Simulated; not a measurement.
# Al2LuSn2, a composed functional: a self-consistent calculation at fixed positions

Program: an electronic-structure code (development build), plane waves with its own PAW datasets. The cell is a known structure type with other elements put in, at an estimated volume, with no exact symmetry. It was generated, and needn't be a real material.

## Input

Lengths are in Å, energies in eV and positions fractional. Keys for the starting density, mixing and convergence are left out.

```yaml
crystal:
  lattice:
    - [4.3178169, 0.01651305, 0.00427197]
    - [-2.14460833, 3.73238058, 0.00452116]
    - [0.00679266, 0.0122242, 6.91198955]
  atoms:
    - { symbol: Al, position: [0.360785, 0.660141, 0.65431] }
    - { symbol: Al, position: [0.726004, 0.377311, 0.357756] }
    - { symbol: Lu, position: [0.015509, 0.003611, 0.992633] }
    - { symbol: Sn, position: [0.324073, 0.689352, 0.263458] }
    - { symbol: Sn, position: [0.650789, 0.323512, 0.79217] }
kpoints:
  mp_grid: { grid: [5, 5, 3], shift: [0.0, 0.5, 0.5] }
magnetization:
  spin_polarized: false
scf:
  occupations: { method: cold, width: 0.0973 }
  lower_state_search: "off"
hamiltonian:
  pseudopotentials: { kind: paw }
  xc: { exchange: r2scan, correlation: pbe }
basis:
  ecutwfc: 500
```

## Result

- Free energy: -27898.4763 eV per cell, -5579.6953 eV per atom (its zero depends on the PAW datasets)
- Energy extrapolated to zero smearing: -27898.4767 eV per cell
- Valence electrons: 59
- k-points at the start of the run: 38
- Spin: not polarised

Electrons near each atom are the smooth valence density's integral over a sphere (radii in Å: Al 1.40, Lu 1.40, Sn 1.40). The spheres may overlap, only waves up to 11 Å⁻¹ are summed, and the values aren't ionic charges.

| Atom | Electrons |
|---|---|
| Al 1 | 2.09 |
| Al 2 | 2.18 |
| Lu 3 | 22.94 |
| Sn 4 | 12.65 |
| Sn 5 | 12.65 |

Long-wave Fourier components of the smooth valence density, as its integral over the cell times exp(-iG·r), in electrons:

| h k l | d, Å | Re | Im |
|---|---|---|---|
| 0 0 1 | 6.912 | 22.4 | 0.78 |
| 1 0 0 | 3.752 | 8.30 | -2.45 |
| 0 1 0 | 3.740 | 9.99 | 0.02 |
| 1 -1 0 | 3.727 | 7.30 | -2.65 |
| 0 0 2 | 3.456 | 0.91 | 8.00 |
| 1 0 1 | 3.302 | 3.43 | 0.20 |
| 0 1 1 | 3.295 | 32.8 | -2.80 |
| 1 0 -1 | 3.293 | 31.0 | 1.16 |
| 0 1 -1 | 3.285 | 2.74 | -3.63 |
| 1 -1 -1 | 3.281 | 4.48 | -6.85 |
| 1 -1 1 | 3.281 | 30.9 | -1.12 |
| 1 0 2 | 2.546 | 20.0 | -1.32 |
| 0 1 2 | 2.543 | 22.9 | -2.00 |
| 1 0 -2 | 2.538 | 23.7 | 0.85 |

This state isn't known to be the ground state.
